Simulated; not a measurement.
# Te4Se2La2, PBE with spin-orbit coupling: a self-consistent calculation at fixed positions

Program: an electronic-structure code (development build), plane waves with its own PAW datasets. The cell is strained, with displaced atoms. It was generated, and needn't be a real material.

## Input

Lengths are in Å, energies in eV and positions fractional. Keys for the starting density, mixing and convergence are left out.

```yaml
crystal:
  lattice:
    - [4.252438, 0.001889, 0.001296]
    - [2.120633, -12.633315, -0.025013]
    - [-0.0013, -0.008703, -4.260964]
  atoms:
    - { symbol: Te, position: [0.914655, 0.141442, 0.723044] }
    - { symbol: Te, position: [0.077739, 0.855978, 0.261721] }
    - { symbol: Te, position: [0.570277, 0.846529, 0.755183] }
    - { symbol: Te, position: [0.435914, 0.143365, 0.236997] }
    - { symbol: Se, position: [0.287358, 0.402811, 0.768628] }
    - { symbol: Se, position: [0.679302, 0.599209, 0.22675] }
    - { symbol: La, position: [0.154496, 0.651348, 0.756358] }
    - { symbol: La, position: [0.813105, 0.346598, 0.245323] }
kpoints:
  mp_grid: { grid: [4, 2, 4], shift: [0.0, 0.5, 0.0] }
magnetization:
  noncollinear: true
  spin_orbit: true
scf:
  occupations: { method: fermi_dirac, width: 0.0845 }
hamiltonian:
  pseudopotentials: { kind: paw_fr }
  xc: pbe
basis:
  ecutwfc: 420
```

## Result

- Free energy: -51389.6545 eV per cell, -6423.7068 eV per atom (its zero depends on the PAW datasets)
- Energy extrapolated to zero smearing: -51389.6486 eV per cell
- Valence electrons: 118
- k-points at the start of the run: 16
- Spin: spinor wavefunctions, with every site's spin moment under 0.01 μB

Electrons near each atom are the smooth valence density's integral over a sphere (radii in Å: Te 1.40, Se 1.40, La 1.40). The spheres may overlap, only waves up to 11 Å⁻¹ are summed, and the values aren't ionic charges.

| Atom | Electrons |
|---|---|
| Te 1 | 14.10 |
| Te 2 | 14.09 |
| Te 3 | 14.13 |
| Te 4 | 14.10 |
| Se 5 | 15.10 |
| Se 6 | 15.11 |
| La 7 | 8.21 |
| La 8 | 8.18 |

Long-wave Fourier components of the smooth valence density, as the integral over the cell of the density times exp(-iG·r), in electrons:

| h k l | d, Å | Re | Im |
|---|---|---|---|
| 0 1 0 | 12.634 | 0.33 | 0.83 |
| 0 2 0 | 6.317 | -10.2 | -0.81 |
| 0 0 1 | 4.261 | 2.37 | -0.04 |
| 0 3 0 | 4.211 | -24.1 | -2.52 |
| 1 0 0 | 4.194 | -3.70 | 0.60 |
| 1 1 0 | 4.193 | -0.37 | 0.35 |
| 0 1 1 | 4.043 | 0.38 | -0.01 |
| 0 1 -1 | 4.032 | -8.30 | 1.40 |
| 1 -1 0 | 3.797 | 8.09 | 1.50 |
| 1 2 0 | 3.795 | 12.0 | 0.66 |
| 0 2 1 | 3.539 | -11.5 | -0.44 |
| 0 2 -1 | 3.526 | 13.9 | 0.60 |
| 1 -2 0 | 3.255 | -17.2 | -3.35 |
| 1 3 0 | 3.252 | -13.7 | -0.69 |

This state isn't known to be the ground state.
